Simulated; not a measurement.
# H2Al2Sr, a composed functional: a self-consistent calculation at fixed positions

Program: an electronic-structure code (development build), plane waves with its own PAW datasets. The cell matches entry 1521079 of the Crystallography Open Database, at 1.037 times its volume per atom.

## Input

Lengths are in Å, energies in eV and positions fractional. Keys for the starting density, mixing and convergence are left out.

```yaml
crystal:
  lattice:
    - [2.290297, 3.966906, 0.0]
    - [-2.290297, 3.966906, 0.0]
    - [0.0, 0.0, 4.77909]
  atoms:
    - { symbol: H, position: [0.3333, 0.3334, 0.0976] }
    - { symbol: H, position: [0.6667, 0.6666, 0.9024] }
    - { symbol: Al, position: [0.3333, 0.3334, 0.4589] }
    - { symbol: Al, position: [0.6667, 0.6666, 0.5411] }
    - { symbol: Sr, position: [0.0, 0.0, 0.0] }
kpoints:
  mp_grid: { grid: [5, 5, 4], shift: [0.0, 0.0, 0.5] }
magnetization:
  spin_polarized: false
scf:
  occupations: { method: fermi_dirac }
  lower_state_search: "off"
hamiltonian:
  pseudopotentials: { kind: paw }
  xc: { exchange: r2scan, correlation: pbe }
basis:
  ecutwfc: 500
```

## Result

- Free energy: -4669.7392 eV per cell, -933.9478 eV per atom (its zero depends on the PAW datasets)
- Energy extrapolated to zero smearing: -4669.7334 eV per cell
- Valence electrons: 18
- k-points at the start of the run: 30
- Spin: not polarised

Electrons near each atom are the smooth valence density's integral over a sphere (radii in Å: H 0.66, Al 1.40, Sr 1.40). The spheres may overlap, only waves up to 11 Å⁻¹ are summed, and the values aren't ionic charges.

| Atom | Electrons |
|---|---|
| H 1 | 0.67 |
| H 2 | 0.67 |
| Al 3 | 2.15 |
| Al 4 | 2.15 |
| Sr 5 | 7.97 |

Long-wave Fourier components of the smooth valence density, as its integral over the cell times exp(-iG·r), in electrons:

| h k l | d, Å | Re | Im |
|---|---|---|---|
| 0 0 1 | 4.779 | 5.14 | 0.00 |
| 0 1 0 | 3.967 | 3.99 | 0.00 |
| 1 0 0 | 3.967 | 3.99 | 0.00 |
| 1 1 0 | 3.967 | 3.99 | 0.00 |
| 0 1 1 | 3.052 | 3.57 | 0.00 |
| 0 1 -1 | 3.052 | 5.61 | 0.00 |
| 1 0 1 | 3.052 | 3.57 | 0.00 |
| 1 0 -1 | 3.052 | 5.61 | 0.00 |
| 1 1 1 | 3.052 | 5.61 | 0.00 |
| 1 1 -1 | 3.052 | 3.57 | 0.00 |
| 0 0 2 | 2.389 | 4.10 | 0.00 |
| 1 2 0 | 2.290 | 4.09 | 0.00 |
| 1 -1 0 | 2.290 | 4.09 | 0.00 |
| 2 1 0 | 2.290 | 4.09 | 0.00 |

This state isn't known to be the ground state.
